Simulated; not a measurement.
# Zn2Al4O8, PBE: a self-consistent calculation at fixed positions

Program: an electronic-structure code (development build), plane waves with its own PAW datasets. The cell is a slab in vacuum. It was generated, and needn't be a real material.

## Input

Lengths are in Å, energies in eV and positions fractional. Keys for the starting density, mixing and convergence are left out.

```yaml
crystal:
  lattice:
    - [5.652906, 0.0, 0.0]
    - [2.911703, -4.887109, 0.0]
    - [0.0, 0.0, 20.09560699]
  atoms:
    - { symbol: Zn, position: [0.30865, 0.299, 0.49921486] }
    - { symbol: Zn, position: [0.959555, 0.97428, 0.44506947] }
    - { symbol: Al, position: [0.807497, 0.774549, 0.5893917] }
    - { symbol: Al, position: [0.643921, 0.617333, 0.47271713] }
    - { symbol: Al, position: [0.31122, 0.766615, 0.59184979] }
    - { symbol: Al, position: [0.811604, 0.284206, 0.58900055] }
    - { symbol: O, position: [0.47381, 0.475304, 0.53636297] }
    - { symbol: O, position: [0.956497, 0.970345, 0.54246316] }
    - { symbol: O, position: [0.929081, 0.475691, 0.53270301] }
    - { symbol: O, position: [0.771178, 0.339015, 0.4130104] }
    - { symbol: O, position: [0.303653, 0.300543, 0.40815021] }
    - { symbol: O, position: [0.7872, 0.774824, 0.41463831] }
    - { symbol: O, position: [0.50335, 0.911709, 0.53630616] }
    - { symbol: O, position: [0.337585, 0.77966, 0.41542711] }
kpoints:
  mp_grid: { grid: [4, 4, 1], shift: [0.5, 0.0, 0.0] }
magnetization:
  spin_polarized: false
scf:
  occupations: { method: fermi_dirac }
hamiltonian:
  pseudopotentials: { kind: paw }
  xc: pbe
basis:
  ecutwfc: 420
efield:
  axis: 3
  dipole_correction: true
```

## Result

- Free energy: -13322.2653 eV per cell, -951.5904 eV per atom (its zero depends on the PAW datasets)
- Energy extrapolated to zero smearing: -13322.1398 eV per cell
- Valence electrons: 84
- k-points at the start of the run: 8
- Spin: not polarised

Electrons near each atom are the smooth valence density's integral over a sphere (radii in Å: Zn 1.40, Al 1.40, O 0.95). The spheres may overlap, only waves up to 11 Å⁻¹ are summed, and the values aren't ionic charges.

| Atom | Electrons |
|---|---|
| Zn 1 | 12.21 |
| Zn 2 | 11.98 |
| Al 3 | 3.01 |
| Al 4 | 4.12 |
| Al 5 | 2.76 |
| Al 6 | 2.97 |
| O 7 | 5.87 |
| O 8 | 5.83 |
| O 9 | 5.88 |
| O 10 | 5.51 |
| O 11 | 5.28 |
| O 12 | 5.46 |
| O 13 | 5.82 |
| O 14 | 5.46 |

Long-wave Fourier components of the smooth valence density, as its integral over the cell times exp(-iG·r), in electrons:

| h k l | d, Å | Re | Im |
|---|---|---|---|
| 0 0 1 | 20.096 | -76.6 | -7.05 |
| 0 0 2 | 10.048 | 57.3 | 11.9 |
| 0 0 3 | 6.699 | -33.0 | -12.5 |
| 0 0 4 | 5.024 | 10.8 | 7.79 |
| 1 1 0 | 4.930 | 2.27 | 4.54 |
| 0 1 0 | 4.887 | 2.28 | -2.25 |
| 1 0 0 | 4.856 | 2.42 | -0.30 |
| 1 1 1 | 4.788 | -0.54 | -5.87 |
| 1 1 -1 | 4.788 | -2.67 | -3.53 |
| 0 1 1 | 4.749 | -2.63 | 1.20 |
| 0 1 -1 | 4.749 | -1.61 | 4.29 |
| 1 0 1 | 4.720 | -2.22 | -0.59 |
| 1 0 -1 | 4.720 | -2.10 | 2.38 |
| 1 1 2 | 4.426 | -2.09 | 7.69 |

This state isn't known to be the ground state.
